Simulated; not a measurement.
# La2Mn2F6, r2SCAN: a self-consistent calculation at fixed positions

Program: an electronic-structure code (development build), plane waves with its own PAW datasets. The cell is a known structure type with other elements put in, at an estimated volume. It was generated, and needn't be a real material.

## Input

Lengths are in Å, energies in eV and positions fractional. Keys for the starting density, mixing and convergence are left out.

```yaml
crystal:
  lattice:
    - [7.91563268, 0.0, 0.0]
    - [0.0, 3.95781634, 0.0]
    - [0.0, 0.0, 3.95781634]
  atoms:
    - { symbol: La, position: [0.0, 0.0, 0.0] }
    - { symbol: La, position: [0.5, 0.0, 0.0] }
    - { symbol: Mn, position: [0.25, 0.5, 0.5] }
    - { symbol: Mn, position: [0.75, 0.5, 0.5] }
    - { symbol: F, position: [0.0, 0.5, 0.5] }
    - { symbol: F, position: [0.5, 0.5, 0.5] }
    - { symbol: F, position: [0.25, 0.0, 0.5] }
    - { symbol: F, position: [0.75, 0.0, 0.5] }
    - { symbol: F, position: [0.25, 0.5, 0.0] }
    - { symbol: F, position: [0.75, 0.5, 0.0] }
kpoints:
  mp_grid: { grid: [3, 5, 5], shift: [0.5, 0.5, 0.5] }
magnetization:
  spin_polarized: true
scf:
  occupations: { method: fermi_dirac }
hamiltonian:
  pseudopotentials: { kind: paw }
  xc: r2scan
basis:
  ecutwfc: 500
```

## Result

- Free energy: -25200.6735 eV per cell, -2520.0673 eV per atom (its zero depends on the PAW datasets)
- Energy extrapolated to zero smearing: -25200.5532 eV per cell
- Valence electrons: 94
- k-points at the start of the run: 12
- Spin: collinear
- Total spin moment of the cell: about 9.0 μB

Electrons near each atom are the smooth valence density's integral over a sphere (radii in Å: La 1.40, Mn 1.40, F 0.96). The spheres may overlap, only waves up to 11 Å⁻¹ are summed, and the values aren't ionic charges. The spin moments are the program's own, from other spheres that don't overlap.

| Atom | Electrons | Spin moment, μB |
|---|---|---|
| La 1 | 8.35 | -0.10 |
| La 2 | 8.35 | -0.10 |
| Mn 3 | 15.14 | 3.74 |
| Mn 4 | 15.14 | 3.74 |
| F 5 | 6.82 | 0.09 |
| F 6 | 6.82 | 0.09 |
| F 7 | 6.82 | 0.09 |
| F 8 | 6.82 | 0.09 |
| F 9 | 6.82 | 0.09 |
| F 10 | 6.82 | 0.09 |

Long-wave Fourier components of the smooth valence density, as its integral over the cell times exp(-iG·r), in electrons:

| h k l | d, Å | Re | Im |
|---|---|---|---|
| 0 0 1 | 3.958 | -24.1 | 0.00 |
| 0 1 0 | 3.958 | -24.1 | 0.00 |
| 2 0 0 | 3.958 | -24.1 | 0.00 |
| 0 1 1 | 2.799 | 16.6 | 0.00 |
| 0 1 -1 | 2.799 | 16.6 | 0.00 |
| 2 0 1 | 2.799 | 16.7 | 0.00 |
| 2 0 -1 | 2.799 | 16.7 | 0.00 |
| 2 1 0 | 2.799 | 16.7 | 0.00 |
| 2 -1 0 | 2.799 | 16.7 | 0.00 |
| 2 1 1 | 2.285 | 14.2 | 0.00 |
| 2 1 -1 | 2.285 | 14.2 | 0.00 |
| 2 -1 1 | 2.285 | 14.2 | 0.00 |
| 2 -1 -1 | 2.285 | 14.2 | 0.00 |
| 0 0 2 | 1.979 | 42.1 | 0.00 |

A later search on this cell and these settings reached a state 2.0 meV per atom lower, so the state above isn't the ground state.
